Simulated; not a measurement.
# Zr8O23Ba8, r2SCAN: a self-consistent calculation at fixed positions

Program: an electronic-structure code (development build), plane waves with its own PAW datasets. The cell is a crystal's, with a point defect. It was generated, and needn't be a real material.

## Input

Lengths are in Å, energies in eV and positions fractional. Keys for the starting density, mixing and convergence are left out.

```yaml
crystal:
  lattice:
    - [8.40199059, 0.0, 0.0]
    - [0.0, 8.40199059, 0.0]
    - [0.0, 0.0, 8.40199059]
  atoms:
    - { symbol: Zr, position: [0.0, 0.0, 0.0] }
    - { symbol: Zr, position: [0.0, 0.0, 0.5] }
    - { symbol: Zr, position: [0.0, 0.5, 0.0] }
    - { symbol: Zr, position: [0.0, 0.5, 0.5] }
    - { symbol: Zr, position: [0.5, 0.0, 0.0] }
    - { symbol: Zr, position: [0.5, 0.0, 0.5] }
    - { symbol: Zr, position: [0.5, 0.5, 0.0] }
    - { symbol: Zr, position: [0.5, 0.5, 0.5] }
    - { symbol: O, position: [0.25, 0.0, 0.0] }
    - { symbol: O, position: [0.25, 0.0, 0.5] }
    - { symbol: O, position: [0.25, 0.5, 0.0] }
    - { symbol: O, position: [0.25, 0.5, 0.5] }
    - { symbol: O, position: [0.75, 0.0, 0.0] }
    - { symbol: O, position: [0.75, 0.0, 0.5] }
    - { symbol: O, position: [0.75, 0.5, 0.0] }
    - { symbol: O, position: [0.75, 0.5, 0.5] }
    - { symbol: O, position: [0.0, 0.25, 0.0] }
    - { symbol: O, position: [0.0, 0.25, 0.5] }
    - { symbol: O, position: [0.0, 0.75, 0.0] }
    - { symbol: O, position: [0.0, 0.75, 0.5] }
    - { symbol: O, position: [0.5, 0.25, 0.0] }
    - { symbol: O, position: [0.5, 0.25, 0.5] }
    - { symbol: O, position: [0.5, 0.75, 0.0] }
    - { symbol: O, position: [0.5, 0.75, 0.5] }
    - { symbol: O, position: [0.0, 0.0, 0.25] }
    - { symbol: O, position: [0.0, 0.0, 0.75] }
    - { symbol: O, position: [0.0, 0.5, 0.25] }
    - { symbol: O, position: [0.0, 0.5, 0.75] }
    - { symbol: O, position: [0.5, 0.0, 0.25] }
    - { symbol: O, position: [0.5, 0.0, 0.75] }
    - { symbol: O, position: [0.5, 0.5, 0.25] }
    - { symbol: Ba, position: [0.25, 0.25, 0.25] }
    - { symbol: Ba, position: [0.25, 0.25, 0.75] }
    - { symbol: Ba, position: [0.25, 0.75, 0.25] }
    - { symbol: Ba, position: [0.25, 0.75, 0.75] }
    - { symbol: Ba, position: [0.75, 0.25, 0.25] }
    - { symbol: Ba, position: [0.75, 0.25, 0.75] }
    - { symbol: Ba, position: [0.75, 0.75, 0.25] }
    - { symbol: Ba, position: [0.75, 0.75, 0.75] }
kpoints:
  mp_grid: { grid: [2, 2, 2], shift: [0.0, 0.0, 0.0] }
magnetization:
  spin_polarized: true
  initial_magnetization: 1.0
scf:
  occupations: { method: fermi_dirac }
hamiltonian:
  pseudopotentials: { kind: paw }
  xc: r2scan
basis:
  ecutwfc: 500
total_charge: 1
```

## Result

- Free energy: -94442.6091 eV per cell, -2421.6054 eV per atom (its zero depends on the PAW datasets)
- Energy extrapolated to zero smearing: -94442.6074 eV per cell
- Valence electrons: 313
- k-points at the start of the run: 6
- Spin: collinear

Electrons near each atom are the smooth valence density's integral over a sphere (radii in Å: Zr 1.40, O 0.95, Ba 1.40). The spheres may overlap, only waves up to 11 Å⁻¹ are summed, and the values aren't ionic charges. The spin moments are the program's own, from other spheres that don't overlap.

| Atom | Electrons | Spin moment, μB |
|---|---|---|
| Zr 1 | 10.36 | 0.00 |
| Zr 2 | 10.36 | 0.00 |
| Zr 3 | 10.36 | 0.00 |
| Zr 4 | 10.36 | 0.00 |
| Zr 5 | 10.36 | 0.00 |
| Zr 6 | 10.36 | 0.00 |
| Zr 7 | 10.23 | -0.04 |
| Zr 8 | 10.23 | -0.04 |
| O 9 | 5.75 | 0.00 |
| O 10 | 5.75 | 0.00 |
| O 11 | 5.75 | -0.01 |
| O 12 | 5.75 | -0.01 |
| O 13 | 5.75 | 0.00 |
| O 14 | 5.75 | 0.00 |
| O 15 | 5.75 | -0.01 |
| O 16 | 5.75 | -0.01 |
| O 17 | 5.75 | 0.00 |
| O 18 | 5.75 | 0.00 |
| O 19 | 5.75 | 0.00 |
| O 20 | 5.75 | 0.00 |
| O 21 | 5.75 | -0.01 |
| O 22 | 5.75 | -0.01 |
| O 23 | 5.75 | -0.01 |
| O 24 | 5.75 | -0.01 |
| O 25 | 5.75 | 0.00 |
| O 26 | 5.75 | -0.01 |
| O 27 | 5.75 | 0.00 |
| O 28 | 5.75 | 0.00 |
| O 29 | 5.75 | 0.00 |
| O 30 | 5.75 | 0.00 |
| O 31 | 5.73 | -0.04 |
| Ba 32 | 7.35 | 0.00 |
| Ba 33 | 7.35 | -0.02 |
| Ba 34 | 7.35 | 0.00 |
| Ba 35 | 7.35 | -0.02 |
| Ba 36 | 7.35 | 0.00 |
| Ba 37 | 7.35 | -0.02 |
| Ba 38 | 7.35 | 0.00 |
| Ba 39 | 7.35 | -0.02 |

Long-wave Fourier components of the smooth valence density, as its integral over the cell times exp(-iG·r), in electrons:

| h k l | d, Å | Re | Im |
|---|---|---|---|
| 0 0 1 | 8.402 | 0.00 | -5.91 |
| 0 1 0 | 8.402 | 6.02 | 0.00 |
| 1 0 0 | 8.402 | 6.02 | 0.00 |
| 0 1 1 | 5.941 | 0.00 | 5.71 |
| 0 1 -1 | 5.941 | 0.00 | -5.71 |
| 1 0 1 | 5.941 | 0.00 | 5.71 |
| 1 0 -1 | 5.941 | 0.00 | -5.71 |
| 1 1 0 | 5.941 | -5.77 | 0.00 |
| 1 -1 0 | 5.941 | -5.77 | 0.00 |
| 1 1 1 | 4.851 | 0.00 | -5.54 |
| 1 1 -1 | 4.851 | 0.00 | 5.54 |
| 1 -1 1 | 4.851 | 0.00 | -5.54 |
| 1 -1 -1 | 4.851 | 0.00 | 5.54 |
| 0 0 2 | 4.201 | 67.1 | 0.00 |

This state isn't known to be the ground state.
